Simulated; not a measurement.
# Se2K3NaO8, a composed functional: a self-consistent calculation at fixed positions

Program: an electronic-structure code (development build), plane waves with its own PAW datasets. The cell is disordered. It was generated, and needn't be a real material.

## Input

Lengths are in Å, energies in eV and positions fractional. Keys for the starting density, mixing and convergence are left out.

```yaml
crystal:
  lattice:
    - [6.395805, -0.099827, -0.015287]
    - [0.001249, 6.424238, 1.342002]
    - [-0.523504, -0.578492, 5.779632]
  atoms:
    - { symbol: Se, position: [0.251308, 0.539876, 0.452071] }
    - { symbol: Se, position: [0.489947, 0.003547, 0.025917] }
    - { symbol: K, position: [0.962745, 0.171612, 0.246558] }
    - { symbol: K, position: [0.136582, 0.612935, 0.92734] }
    - { symbol: K, position: [0.619482, 0.472642, 0.854985] }
    - { symbol: Na, position: [0.806204, 0.701967, 0.376545] }
    - { symbol: O, position: [0.236246, 0.873861, 0.386334] }
    - { symbol: O, position: [0.037408, 0.154074, 0.714638] }
    - { symbol: O, position: [0.744681, 0.115854, 0.618605] }
    - { symbol: O, position: [0.944377, 0.401019, 0.595465] }
    - { symbol: O, position: [0.85951, 0.870588, 0.990029] }
    - { symbol: O, position: [0.657525, 0.350775, 0.444323] }
    - { symbol: O, position: [0.449125, 0.707722, 0.219372] }
    - { symbol: O, position: [0.657404, 0.882551, 0.761466] }
kpoints:
  mp_grid: { grid: [3, 3, 3], shift: [0.5, 0.0, 0.5] }
magnetization:
  spin_polarized: false
scf:
  occupations: { method: cold, width: 0.0528 }
  lower_state_search: "off"
hamiltonian:
  pseudopotentials: { kind: paw }
  xc:
    exchange: { pbe: { weight: 1.0, kappa: 0.85, mu: 0.1168 } }
    correlation: pbe
basis:
  ecutwfc: 420
```

## Result

- Free energy: -21285.5617 eV per cell, -1520.3973 eV per atom (its zero depends on the PAW datasets)
- Energy extrapolated to zero smearing: -21285.5619 eV per cell
- Valence electrons: 116
- k-points at the start of the run: 14
- Spin: not polarised

Electrons near each atom are the smooth valence density's integral over a sphere (radii in Å: Se 1.40, K 1.40, Na 1.40, O 0.95). The spheres may overlap, only waves up to 11 Å⁻¹ are summed, and the values aren't ionic charges.

| Atom | Electrons |
|---|---|
| Se 1 | 14.80 |
| Se 2 | 14.62 |
| K 3 | 7.90 |
| K 4 | 7.92 |
| K 5 | 7.89 |
| Na 6 | 8.32 |
| O 7 | 5.33 |
| O 8 | 5.23 |
| O 9 | 5.26 |
| O 10 | 5.36 |
| O 11 | 5.37 |
| O 12 | 5.32 |
| O 13 | 5.43 |
| O 14 | 5.33 |

Long-wave Fourier components of the smooth valence density, as its integral over the cell times exp(-iG·r), in electrons:

| h k l | d, Å | Re | Im |
|---|---|---|---|
| 0 1 0 | 6.526 | -1.65 | 9.24 |
| 1 0 0 | 6.370 | -1.71 | 5.97 |
| 0 0 1 | 5.776 | -6.34 | -3.45 |
| 1 -1 0 | 4.572 | -15.3 | 19.6 |
| 0 1 1 | 4.569 | 31.8 | 6.61 |
| 1 1 0 | 4.545 | 1.73 | 3.78 |
| 1 0 -1 | 4.483 | -3.85 | 1.38 |
| 0 1 -1 | 4.117 | 11.9 | 6.54 |
| 1 0 1 | 4.100 | -23.2 | 6.25 |
| 1 -1 -1 | 3.852 | -1.13 | -6.95 |
| 1 1 1 | 3.587 | -18.6 | -3.41 |
| 1 1 -1 | 3.556 | -10.4 | 2.94 |
| 1 -1 1 | 3.367 | -2.51 | -6.10 |
| 0 2 0 | 3.263 | 13.8 | -6.71 |

This state isn't known to be the ground state.
